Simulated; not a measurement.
# Ni2SmB2, r2SCAN: a self-consistent calculation at fixed positions

Program: an electronic-structure code (development build), plane waves with its own PAW datasets. The cell is a known structure type with other elements put in, then strained and with its atoms displaced. It was generated, and needn't be a real material.

## Input

Lengths are in Å, energies in eV and positions fractional. Keys for the starting density, mixing and convergence are left out.

```yaml
crystal:
  lattice:
    - [-0.021174, 3.542262, -0.017863]
    - [3.524279, -0.021174, -0.013508]
    - [1.769808, 1.784684, -4.875709]
  atoms:
    - { symbol: Ni, position: [0.734399, 0.252832, 0.480292] }
    - { symbol: Ni, position: [0.264192, 0.768657, 0.517208] }
    - { symbol: Sm, position: [0.958361, 0.00999, 0.997751] }
    - { symbol: B, position: [0.371868, 0.375596, 0.271706] }
    - { symbol: B, position: [0.633785, 0.59089, 0.728547] }
kpoints:
  mp_grid: { grid: [5, 5, 4], shift: [0.0, 0.5, 0.5] }
magnetization:
  spin_polarized: false
scf:
  occupations: { method: cold, width: 0.0589 }
hamiltonian:
  pseudopotentials: { kind: paw }
  xc: r2scan
basis:
  ecutwfc: 500
```

## Result

- Free energy: -20258.1628 eV per cell, -4051.6326 eV per atom (its zero depends on the PAW datasets)
- Energy extrapolated to zero smearing: -20258.1663 eV per cell
- Valence electrons: 58
- k-points at the start of the run: 50
- Spin: not polarised

Electrons near each atom are the smooth valence density's integral over a sphere (radii in Å: Ni 1.38, Sm 1.40, B 1.15). The spheres may overlap, only waves up to 11 Å⁻¹ are summed, and the values aren't ionic charges.

| Atom | Electrons |
|---|---|
| Ni 1 | 18.34 |
| Ni 2 | 18.31 |
| Sm 3 | 13.81 |
| B 4 | 2.86 |
| B 5 | 2.83 |

Long-wave Fourier components of the smooth valence density, as its integral over the cell times exp(-iG·r), in electrons:

| h k l | d, Å | Re | Im |
|---|---|---|---|
| 0 0 1 | 4.860 | -20.2 | -0.07 |
| 1 0 1 | 3.339 | 13.2 | 2.76 |
| 0 1 1 | 3.321 | 3.15 | -0.38 |
| 1 0 0 | 3.317 | 4.34 | 2.53 |
| 0 1 0 | 3.305 | 8.38 | -0.97 |
| 1 -1 0 | 2.513 | -16.0 | 0.21 |
| 1 1 1 | 2.483 | -15.0 | 2.96 |
| 0 0 2 | 2.430 | 28.4 | 0.57 |
| 1 0 2 | 2.403 | 0.20 | 1.72 |
| 0 1 2 | 2.394 | 14.9 | -0.41 |
| 1 0 -1 | 2.379 | 7.26 | 1.60 |
| 0 1 -1 | 2.376 | 9.35 | -0.49 |
| 1 -1 1 | 2.234 | 28.2 | 3.80 |
| 1 -1 -1 | 2.231 | 28.1 | 3.37 |

This state isn't known to be the ground state.
